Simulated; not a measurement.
# PbAuS4Li2, r2SCAN: a self-consistent calculation at fixed positions

Program: an electronic-structure code (development build), plane waves with its own PAW datasets. The cell is disordered. It was generated, and needn't be a real material.

## Input

Lengths are in Å, energies in eV and positions fractional. Keys for the starting density, mixing and convergence are left out.

```yaml
crystal:
  lattice:
    - [5.960904, -0.128909, 0.451674]
    - [1.224618, 6.408786, -0.396032]
    - [-0.434341, -1.011251, 4.871162]
  atoms:
    - { symbol: Pb, position: [0.960046, 0.887872, 0.648944] }
    - { symbol: Au, position: [0.266686, 0.717272, 0.090981] }
    - { symbol: S, position: [0.150791, 0.27643, 0.637547] }
    - { symbol: S, position: [0.304127, 0.283729, 0.14178] }
    - { symbol: S, position: [0.650005, 0.984816, 0.191346] }
    - { symbol: S, position: [0.700246, 0.311235, 0.63286] }
    - { symbol: Li, position: [0.757059, 0.546173, 0.189656] }
    - { symbol: Li, position: [0.457819, 0.901872, 0.659619] }
kpoints:
  mp_grid: { grid: [3, 3, 4], shift: [0.0, 0.0, 0.5] }
magnetization:
  spin_polarized: false
scf:
  occupations: { method: fermi_dirac }
  lower_state_search: "off"
hamiltonian:
  pseudopotentials: { kind: paw }
  xc: r2scan
total_charge: 2
basis:
  ecutwfc: 500
```

## Result

- Free energy: -29128.2304 eV per cell, -3641.0288 eV per atom (its zero depends on the PAW datasets)
- Energy extrapolated to zero smearing: -29128.1580 eV per cell
- Valence electrons: 61
- k-points at the start of the run: 18
- Spin: not polarised

Electrons near each atom are the smooth valence density's integral over a sphere (radii in Å: Pb 1.40, Au 1.40, S 1.32, Li 1.40). The spheres may overlap, only waves up to 11 Å⁻¹ are summed, and the values aren't ionic charges.

| Atom | Electrons |
|---|---|
| Pb 1 | 11.72 |
| Au 2 | 17.52 |
| S 3 | 4.81 |
| S 4 | 4.80 |
| S 5 | 4.90 |
| S 6 | 4.84 |
| Li 7 | 2.24 |
| Li 8 | 2.37 |

Long-wave Fourier components of the smooth valence density, as its integral over the cell times exp(-iG·r), in electrons:

| h k l | d, Å | Re | Im |
|---|---|---|---|
| 0 1 0 | 6.201 | 6.33 | 12.4 |
| 1 0 0 | 5.897 | 4.00 | -11.8 |
| 0 0 1 | 4.800 | 5.13 | -1.12 |
| 1 1 0 | 4.676 | 13.3 | 9.39 |
| 0 1 -1 | 4.434 | -11.8 | 4.38 |
| 1 -1 0 | 3.959 | -5.10 | 1.91 |
| 1 0 1 | 3.792 | -14.7 | -3.61 |
| 1 1 -1 | 3.695 | 6.48 | -0.63 |
| 1 0 -1 | 3.656 | -0.16 | -22.4 |
| 1 -1 1 | 3.410 | -7.27 | 14.8 |
| 0 1 1 | 3.371 | -1.24 | 14.9 |
| 0 2 0 | 3.100 | -11.7 | 7.80 |
| 1 1 1 | 3.085 | 4.66 | 0.05 |
| 0 2 -1 | 3.010 | 3.82 | -12.8 |

This state isn't known to be the ground state.
